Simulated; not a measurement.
# La3Br3Ga, a composed functional: a self-consistent calculation at fixed positions

Program: an electronic-structure code (development build), plane waves with its own PAW datasets. The cell matches entry 1532436 of the Crystallography Open Database, at 0.988 times its volume per atom.

## Input

Lengths are in Å, energies in eV and positions fractional. Keys for the starting density, mixing and convergence are left out.

```yaml
crystal:
  lattice:
    - [6.049906, 0.0, 0.0]
    - [0.0, 6.049906, 0.0]
    - [0.0, 0.0, 6.049906]
  atoms:
    - { symbol: La, position: [0.5, 0.5, 0.0] }
    - { symbol: La, position: [0.0, 0.5, 0.5] }
    - { symbol: La, position: [0.5, 0.0, 0.5] }
    - { symbol: Br, position: [0.5, 0.0, 0.0] }
    - { symbol: Br, position: [0.0, 0.5, 0.0] }
    - { symbol: Br, position: [0.0, 0.0, 0.5] }
    - { symbol: Ga, position: [0.5, 0.5, 0.5] }
kpoints:
  mp_grid: { grid: [2, 2, 2], shift: [0, 0, 0] }
magnetization:
  spin_polarized: false
scf:
  occupations: { method: fermi_dirac }
hamiltonian:
  pseudopotentials: { kind: paw }
  xc:
    exchange: pbe
    correlation: pbe
    exx: { coeff: 0.453, omega: 0.274 }
basis:
  ecutwfc: 420
```

## Result

The hybrid ran on the mesh above. Its free energy and density were then corrected to a 3×3×3 mesh, by adding the change that a PBE run showed between the two meshes.

- Free energy: -30929.5014 eV per cell, -4418.5002 eV per atom (its zero depends on the PAW datasets)
- Valence electrons: 67
- k-points at the start of the run: 4
- Spin: not polarised

Electrons near each atom are the smooth valence density's integral over a sphere (radii in Å: La 1.40, Br 1.40, Ga 1.40). The spheres may overlap, only waves up to 11 Å⁻¹ are summed, and the values aren't ionic charges.

| Atom | Electrons |
|---|---|
| La 1 | 8.15 |
| La 2 | 8.15 |
| La 3 | 8.15 |
| Br 4 | 6.21 |
| Br 5 | 6.21 |
| Br 6 | 6.21 |
| Ga 7 | 12.15 |

Long-wave Fourier components of the smooth valence density, as its integral over the cell times exp(-iG·r), in electrons:

| h k l | d, Å | Re | Im |
|---|---|---|---|
| 0 0 1 | 6.050 | -14.5 | 0.00 |
| 0 1 0 | 6.050 | -14.5 | 0.00 |
| 1 0 0 | 6.050 | -14.5 | 0.00 |
| 0 1 1 | 4.278 | 0.13 | 0.00 |
| 0 1 -1 | 4.278 | 0.13 | 0.00 |
| 1 0 1 | 4.278 | 0.13 | 0.00 |
| 1 0 -1 | 4.278 | 0.13 | 0.00 |
| 1 1 0 | 4.278 | 0.13 | 0.00 |
| 1 -1 0 | 4.278 | 0.13 | 0.00 |
| 1 1 1 | 3.493 | -5.90 | 0.00 |
| 1 1 -1 | 3.493 | -5.90 | 0.00 |
| 1 -1 1 | 3.493 | -5.90 | 0.00 |
| 1 -1 -1 | 3.493 | -5.90 | 0.00 |
| 0 0 2 | 3.025 | 29.8 | 0.00 |

This state isn't known to be the ground state.
